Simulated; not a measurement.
# Sr2SbMnO6, a composed functional: a self-consistent calculation at fixed positions

Program: an electronic-structure code (development build), plane waves with its own PAW datasets. The cell is strained, with displaced atoms. It was generated, and needn't be a real material.

## Input

Lengths are in Å, energies in eV and positions fractional. Keys for the starting density, mixing and convergence are left out.

```yaml
crystal:
  lattice:
    - [5.2e-05, 5.65649, -0.004593]
    - [5.654145, 5.2e-05, -0.003647]
    - [2.829751, 2.831612, -4.125464]
  atoms:
    - { symbol: Sr, position: [0.235716, 0.729076, 0.47122] }
    - { symbol: Sr, position: [0.744482, 0.21935, 0.503993] }
    - { symbol: Sb, position: [0.973762, 0.975817, 0.024278] }
    - { symbol: Mn, position: [0.493368, 0.507142, 0.01001] }
    - { symbol: O, position: [0.775471, 0.727419, 0.516194] }
    - { symbol: O, position: [0.27571, 0.197007, 0.535266] }
    - { symbol: O, position: [0.277717, 0.215785, 0.953663] }
    - { symbol: O, position: [0.239905, 0.756685, 0.977426] }
    - { symbol: O, position: [0.783794, 0.787789, 0.934676] }
    - { symbol: O, position: [0.790633, 0.264595, 0.980749] }
kpoints:
  mp_grid: { grid: [4, 4, 5], shift: [0.5, 0.5, 0.5] }
magnetization:
  spin_polarized: false
scf:
  occupations: { method: cold, width: 0.0154 }
  lower_state_search: "off"
hamiltonian:
  pseudopotentials: { kind: paw }
  xc: { exchange: { pbe: 0.57, rpw86: 0.43 }, correlation: lda }
basis:
  ecutwfc: 420
```

## Result

- Free energy: -21176.4567 eV per cell, -2117.6457 eV per atom (its zero depends on the PAW datasets)
- Energy extrapolated to zero smearing: -21176.4566 eV per cell
- Valence electrons: 86
- k-points at the start of the run: 40
- Spin: not polarised

Electrons near each atom are the smooth valence density's integral over a sphere (radii in Å: Sr 1.40, Sb 1.40, Mn 1.40, O 0.95). The spheres may overlap, only waves up to 11 Å⁻¹ are summed, and the values aren't ionic charges.

| Atom | Electrons |
|---|---|
| Sr 1 | 8.04 |
| Sr 2 | 8.03 |
| Sb 3 | 14.17 |
| Mn 4 | 14.48 |
| O 5 | 5.73 |
| O 6 | 5.70 |
| O 7 | 5.74 |
| O 8 | 5.76 |
| O 9 | 5.79 |
| O 10 | 5.77 |

Long-wave Fourier components of the smooth valence density, as the integral over the cell of the density times exp(-iG·r), in electrons:

| h k l | d, Å | Re | Im |
|---|---|---|---|
| 1 0 1 | 4.667 | -0.85 | -0.08 |
| 0 1 1 | 4.665 | 0.85 | 2.10 |
| 1 0 0 | 4.660 | 1.03 | 1.07 |
| 0 1 0 | 4.660 | 2.38 | 2.48 |
| 0 0 1 | 4.121 | 20.0 | 3.35 |
| 1 1 1 | 3.999 | 21.0 | -5.45 |
| 1 -1 0 | 3.999 | 19.4 | -3.21 |
| 1 1 2 | 2.873 | 18.6 | 0.79 |
| 1 -1 1 | 2.870 | 19.3 | 4.09 |
| 1 -1 -1 | 2.870 | 17.1 | 0.46 |
| 1 1 0 | 2.867 | 18.0 | 4.30 |
| 2 0 1 | 2.828 | 17.2 | 0.19 |
| 0 2 1 | 2.827 | 17.8 | 3.17 |
| 1 0 2 | 2.473 | -0.19 | 0.43 |

This state isn't known to be the ground state. Spin polarisation was switched off, and a magnetic state may lie much lower.
